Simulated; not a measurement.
# Mn8Rh8, r2SCAN: a self-consistent calculation at fixed positions

Program: an electronic-structure code (development build), plane waves with its own PAW datasets. The cell is a slab in vacuum. It was generated, and needn't be a real material.

## Input

Lengths are in Å, energies in eV and positions fractional. Keys for the starting density, mixing and convergence are left out.

```yaml
crystal:
  lattice:
    - [3.486334, 0.0, 0.0]
    - [0.186966, 3.827857, 0.0]
    - [0.0, 0.0, 27.219995]
  atoms:
    - { symbol: Mn, position: [0.007507, 0.50753, 0.032796] }
    - { symbol: Mn, position: [0.964878, 0.532332, 0.178437] }
    - { symbol: Mn, position: [0.063969, 0.630791, 0.321488] }
    - { symbol: Mn, position: [0.051899, 0.545829, 0.464153] }
    - { symbol: Rh, position: [0.520301, 0.993077, 0.030489] }
    - { symbol: Rh, position: [0.51769, 0.025964, 0.175002] }
    - { symbol: Rh, position: [0.44229, 0.150408, 0.314687] }
    - { symbol: Rh, position: [0.576709, 0.092649, 0.467871] }
    - { symbol: Rh, position: [0.416527, 0.527485, 0.107665] }
    - { symbol: Rh, position: [0.49969, 0.520023, 0.246366] }
    - { symbol: Rh, position: [0.417957, 0.570604, 0.398583] }
    - { symbol: Rh, position: [0.54913, 0.578154, 0.535649] }
    - { symbol: Mn, position: [0.981231, 0.977178, 0.11057] }
    - { symbol: Mn, position: [0.95755, 0.044665, 0.250813] }
    - { symbol: Mn, position: [0.995788, 0.102403, 0.393468] }
    - { symbol: Mn, position: [0.014488, 0.044917, 0.533516] }
kpoints:
  mp_grid: { grid: [5, 5, 1], shift: [0.0, 0.5, 0.0] }
magnetization:
  spin_polarized: false
scf:
  occupations: { method: cold, width: 0.0555 }
  lower_state_search: "off"
hamiltonian:
  pseudopotentials: { kind: paw }
  xc: r2scan
basis:
  ecutwfc: 500
```

## Result

- Free energy: -82539.8651 eV per cell, -5158.7416 eV per atom (its zero depends on the PAW datasets)
- Energy extrapolated to zero smearing: -82539.8651 eV per cell
- Valence electrons: 256
- k-points at the start of the run: 13
- Spin: not polarised

Electrons near each atom are the smooth valence density's integral over a sphere (radii in Å: Mn 1.40, Rh 1.40). The spheres may overlap, only waves up to 11 Å⁻¹ are summed, and the values aren't ionic charges.

| Atom | Electrons |
|---|---|
| Mn 1 | 14.39 |
| Mn 2 | 14.95 |
| Mn 3 | 14.97 |
| Mn 4 | 15.11 |
| Rh 5 | 16.15 |
| Rh 6 | 16.60 |
| Rh 7 | 16.69 |
| Rh 8 | 16.62 |
| Rh 9 | 16.55 |
| Rh 10 | 16.66 |
| Rh 11 | 16.64 |
| Rh 12 | 16.31 |
| Mn 13 | 14.94 |
| Mn 14 | 14.91 |
| Mn 15 | 14.79 |
| Mn 16 | 14.63 |

Long-wave Fourier components of the smooth valence density, as its integral over the cell times exp(-iG·r), in electrons:

| h k l | d, Å | Re | Im |
|---|---|---|---|
| 0 0 1 | 27.220 | -30.3 | -135 |
| 0 0 2 | 13.610 | 29.4 | -14.8 |
| 0 0 3 | 9.073 | -27.8 | -27.0 |
| 0 0 4 | 6.805 | 23.8 | -17.4 |
| 0 0 5 | 5.444 | -11.9 | -6.23 |
| 0 0 6 | 4.537 | 10.7 | -18.1 |
| 0 0 7 | 3.889 | 10.8 | 0.52 |
| 0 1 0 | 3.828 | -3.39 | -0.52 |
| 0 1 1 | 3.791 | 0.56 | 9.12 |
| 0 1 -1 | 3.791 | 6.06 | 4.21 |
| 0 1 2 | 3.685 | 9.19 | 0.91 |
| 0 1 -2 | 3.685 | -9.32 | 6.56 |
| 0 1 3 | 3.527 | 1.90 | 0.43 |
| 0 1 -3 | 3.527 | -2.28 | -5.36 |

This state isn't known to be the ground state.
